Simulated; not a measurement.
# I2Zn2O8H2, a composed functional: a self-consistent calculation at fixed positions

Program: an electronic-structure code (development build), plane waves with its own PAW datasets. The cell is disordered. It was generated, and needn't be a real material.

## Input

Lengths are in Å, energies in eV and positions fractional. Keys for the starting density, mixing and convergence are left out.

```yaml
crystal:
  lattice:
    - [5.753308, 0.018689, 0.634401]
    - [-0.460458, 5.17306, -0.619766]
    - [-0.496923, 0.750925, 5.696554]
  atoms:
    - { symbol: I, position: [0.411403, 0.800433, 0.731026] }
    - { symbol: I, position: [0.575712, 0.867621, 0.221976] }
    - { symbol: Zn, position: [0.53165, 0.353338, 0.462333] }
    - { symbol: Zn, position: [0.995498, 0.203257, 0.445731] }
    - { symbol: O, position: [0.122973, 0.090257, 0.903901] }
    - { symbol: O, position: [0.012925, 0.854023, 0.172137] }
    - { symbol: O, position: [0.859242, 0.681615, 0.499631] }
    - { symbol: O, position: [0.186949, 0.634313, 0.380306] }
    - { symbol: O, position: [0.608014, 0.37825, 0.023912] }
    - { symbol: O, position: [0.269598, 0.346569, 0.128621] }
    - { symbol: O, position: [0.915596, 0.651469, 0.888979] }
    - { symbol: O, position: [0.75648, 0.143018, 0.801956] }
    - { symbol: H, position: [0.825605, 0.552885, 0.181866] }
    - { symbol: H, position: [0.033359, 0.880569, 0.680456] }
kpoints:
  mp_grid: { grid: [3, 4, 3], shift: [0.5, 0.5, 0.0] }
magnetization:
  spin_polarized: false
scf:
  occupations: { method: fermi_dirac, width: 0.043 }
  lower_state_search: "off"
hamiltonian:
  pseudopotentials: { kind: paw }
  xc: { exchange: pbe, correlation: pbe }
basis:
  ecutwfc: 420
```

## Result

- Free energy: -26200.3828 eV per cell, -1871.4559 eV per atom (its zero depends on the PAW datasets)
- Energy extrapolated to zero smearing: -26200.3532 eV per cell
- Valence electrons: 108
- k-points at the start of the run: 18
- Spin: not polarised

Electrons near each atom are the smooth valence density's integral over a sphere (radii in Å: I 1.40, Zn 1.40, O 0.95, H 0.66). The spheres may overlap, only waves up to 11 Å⁻¹ are summed, and the values aren't ionic charges.

| Atom | Electrons |
|---|---|
| I 1 | 14.85 |
| I 2 | 14.89 |
| Zn 3 | 10.83 |
| Zn 4 | 10.74 |
| O 5 | 5.23 |
| O 6 | 5.25 |
| O 7 | 5.33 |
| O 8 | 5.31 |
| O 9 | 5.24 |
| O 10 | 5.23 |
| O 11 | 5.24 |
| O 12 | 5.27 |
| H 13 | 0.41 |
| H 14 | 0.44 |

Long-wave Fourier components of the smooth valence density, as its integral over the cell times exp(-iG·r), in electrons:

| h k l | d, Å | Re | Im |
|---|---|---|---|
| 0 0 1 | 5.764 | -6.53 | -7.34 |
| 1 0 0 | 5.759 | -8.41 | 3.16 |
| 0 1 0 | 5.204 | 5.37 | 8.33 |
| 1 0 1 | 4.126 | 1.27 | -0.28 |
| 1 -1 0 | 4.064 | 0.15 | 6.79 |
| 1 0 -1 | 4.024 | -2.88 | -0.56 |
| 0 1 1 | 3.905 | 3.53 | 6.64 |
| 0 1 -1 | 3.822 | 8.37 | 1.13 |
| 1 1 0 | 3.686 | 4.14 | -5.13 |
| 1 -1 1 | 3.323 | 5.80 | -14.4 |
| 1 -1 -1 | 3.320 | -0.97 | 5.69 |
| 1 1 1 | 3.151 | 5.23 | 10.6 |
| 1 1 -1 | 3.062 | -16.7 | -8.32 |
| 0 0 2 | 2.882 | -0.64 | 8.52 |

This state isn't known to be the ground state.
